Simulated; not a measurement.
# W3P3Ti3, r2SCAN: a self-consistent calculation at fixed positions

Program: an electronic-structure code (development build), plane waves with its own PAW datasets. The cell is a known structure type with other elements put in, then strained and with its atoms displaced. It was generated, and needn't be a real material.

## Input

Lengths are in Å, energies in eV and positions fractional. Keys for the starting density, mixing and convergence are left out.

```yaml
crystal:
  lattice:
    - [6.451859, 0.015835, 0.01976]
    - [-3.212216, 5.592957, 0.050479]
    - [0.010157, 0.035825, 3.334492]
  atoms:
    - { symbol: W, position: [0.257896, 0.002893, 0.986096] }
    - { symbol: W, position: [0.740327, 0.753482, 0.988279] }
    - { symbol: W, position: [0.006073, 0.264503, 0.001444] }
    - { symbol: P, position: [0.339776, 0.672422, 0.002269] }
    - { symbol: P, position: [0.670059, 0.329988, 0.976417] }
    - { symbol: Ti, position: [0.592097, 0.997797, 0.487586] }
    - { symbol: Ti, position: [0.411081, 0.41979, 0.480465] }
    - { symbol: Ti, position: [0.986404, 0.587297, 0.511571] }
    - { symbol: P, position: [0.996943, 0.007988, 0.495183] }
kpoints:
  mp_grid: { grid: [3, 3, 5], shift: [0.0, 0.5, 0.5] }
magnetization:
  spin_polarized: false
scf:
  occupations: { method: fermi_dirac }
  lower_state_search: "off"
hamiltonian:
  pseudopotentials: { kind: paw }
  xc: r2scan
basis:
  ecutwfc: 500
```

## Result

- Free energy: -40988.9669 eV per cell, -4554.3297 eV per atom (its zero depends on the PAW datasets)
- Energy extrapolated to zero smearing: -40988.9086 eV per cell
- Valence electrons: 93
- k-points at the start of the run: 23
- Spin: not polarised

Electrons near each atom are the smooth valence density's integral over a sphere (radii in Å: W 1.40, P 1.39, Ti 1.40). The spheres may overlap, only waves up to 11 Å⁻¹ are summed, and the values aren't ionic charges.

| Atom | Electrons |
|---|---|
| W 1 | 12.98 |
| W 2 | 13.08 |
| W 3 | 13.11 |
| P 4 | 5.40 |
| P 5 | 5.32 |
| Ti 6 | 11.36 |
| Ti 7 | 11.30 |
| Ti 8 | 11.27 |
| P 9 | 6.03 |

Long-wave Fourier components of the smooth valence density, as its integral over the cell times exp(-iG·r), in electrons:

| h k l | d, Å | Re | Im |
|---|---|---|---|
| 1 0 0 | 5.602 | 3.15 | 0.78 |
| 0 1 0 | 5.600 | 3.47 | 0.21 |
| 1 -1 0 | 5.579 | 3.88 | 1.51 |
| 0 0 1 | 3.334 | 3.35 | 0.48 |
| 1 1 0 | 3.238 | -13.2 | -2.20 |
| 2 -1 0 | 3.226 | -12.3 | -0.12 |
| 1 -2 0 | 3.225 | -11.5 | -2.06 |
| 0 1 1 | 2.892 | 7.45 | -0.15 |
| 1 0 1 | 2.885 | 7.47 | 0.45 |
| 1 -1 -1 | 2.869 | 6.05 | 0.92 |
| 1 -1 1 | 2.855 | 9.14 | -0.08 |
| 1 0 -1 | 2.845 | 8.13 | -2.43 |
| 0 1 -1 | 2.838 | 9.43 | -0.63 |
| 2 0 0 | 2.801 | 5.88 | 0.57 |

This state isn't known to be the ground state.
